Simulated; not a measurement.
# Bi4Pb2Hf2S8, revPBE: a self-consistent calculation at fixed positions

Program: an electronic-structure code (development build), plane waves with its own PAW datasets. The cell is a known structure type with other elements put in, at an estimated volume. It was generated, and needn't be a real material.

## Input

Lengths are in Å, energies in eV and positions fractional. Keys for the starting density, mixing and convergence are left out.

```yaml
crystal:
  lattice:
    - [0.0, 8.245856, 0.0]
    - [7.753891, -4.122928, 0.0]
    - [2.219459, 0.0, -6.350216]
  atoms:
    - { symbol: Bi, position: [0.62371, 0.49846, 0.76947] }
    - { symbol: Bi, position: [0.12525, 0.50154, 0.73053] }
    - { symbol: Bi, position: [0.37629, 0.50154, 0.23053] }
    - { symbol: Bi, position: [0.87475, 0.49846, 0.26947] }
    - { symbol: Pb, position: [0.62321, 0.0, 0.75] }
    - { symbol: Pb, position: [0.37679, 0.0, 0.25] }
    - { symbol: Hf, position: [0.12089, 0.0, 0.75] }
    - { symbol: Hf, position: [0.87911, 0.0, 0.25] }
    - { symbol: S, position: [0.1977, 0.1916, 0.9972] }
    - { symbol: S, position: [0.0061, 0.8084, 0.5028] }
    - { symbol: S, position: [0.8023, 0.8084, 0.0028] }
    - { symbol: S, position: [0.9939, 0.1916, 0.4972] }
    - { symbol: S, position: [0.4434, 0.2138, 0.5362] }
    - { symbol: S, position: [0.2296, 0.7862, 0.9638] }
    - { symbol: S, position: [0.5566, 0.7862, 0.4638] }
    - { symbol: S, position: [0.7704, 0.2138, 0.0362] }
kpoints:
  mp_grid: { grid: [3, 3, 3], shift: [0.0, 0.0, 0.0] }
magnetization:
  spin_polarized: false
scf:
  occupations: { method: fermi_dirac, width: 0.0995 }
  lower_state_search: "off"
hamiltonian:
  pseudopotentials: { kind: paw }
  xc: revpbe
basis:
  ecutwfc: 420
```

## Result

- Free energy: -112169.0426 eV per cell, -7010.5652 eV per atom (its zero depends on the PAW datasets)
- Energy extrapolated to zero smearing: -112168.8438 eV per cell
- Valence electrons: 188
- k-points at the start of the run: 10
- Spin: not polarised

Electrons near each atom are the smooth valence density's integral over a sphere (radii in Å: Bi 1.40, Pb 1.40, Hf 1.40, S 1.32). The spheres may overlap, only waves up to 11 Å⁻¹ are summed, and the values aren't ionic charges.

| Atom | Electrons |
|---|---|
| Bi 1 | 12.58 |
| Bi 2 | 12.58 |
| Bi 3 | 12.58 |
| Bi 4 | 12.58 |
| Pb 5 | 11.87 |
| Pb 6 | 11.87 |
| Hf 7 | 23.93 |
| Hf 8 | 23.93 |
| S 9 | 5.37 |
| S 10 | 5.37 |
| S 11 | 5.37 |
| S 12 | 5.37 |
| S 13 | 5.30 |
| S 14 | 5.30 |
| S 15 | 5.30 |
| S 16 | 5.30 |

Long-wave Fourier components of the smooth valence density, as its integral over the cell times exp(-iG·r), in electrons:

| h k l | d, Å | Re | Im |
|---|---|---|---|
| 0 1 0 | 7.320 | 31.9 | 0.00 |
| 1 0 0 | 7.184 | 22.3 | 0.00 |
| 1 -1 0 | 7.184 | 22.3 | 0.00 |
| 1 0 1 | 5.194 | 17.6 | 0.00 |
| 1 -1 -1 | 5.194 | -17.6 | 0.00 |
| 1 0 -1 | 4.416 | -18.4 | 0.00 |
| 1 -1 1 | 4.416 | 18.4 | 0.00 |
| 1 1 0 | 4.199 | 17.0 | 0.00 |
| 1 -2 0 | 4.199 | 17.0 | 0.00 |
| 2 -1 0 | 4.123 | -0.59 | 0.00 |
| 1 1 1 | 4.075 | 19.2 | 0.00 |
| 1 -2 -1 | 4.075 | -19.2 | 0.00 |
| 0 2 0 | 3.660 | 71.7 | 0.00 |
| 2 0 0 | 3.592 | 2.55 | 0.00 |

This state isn't known to be the ground state.
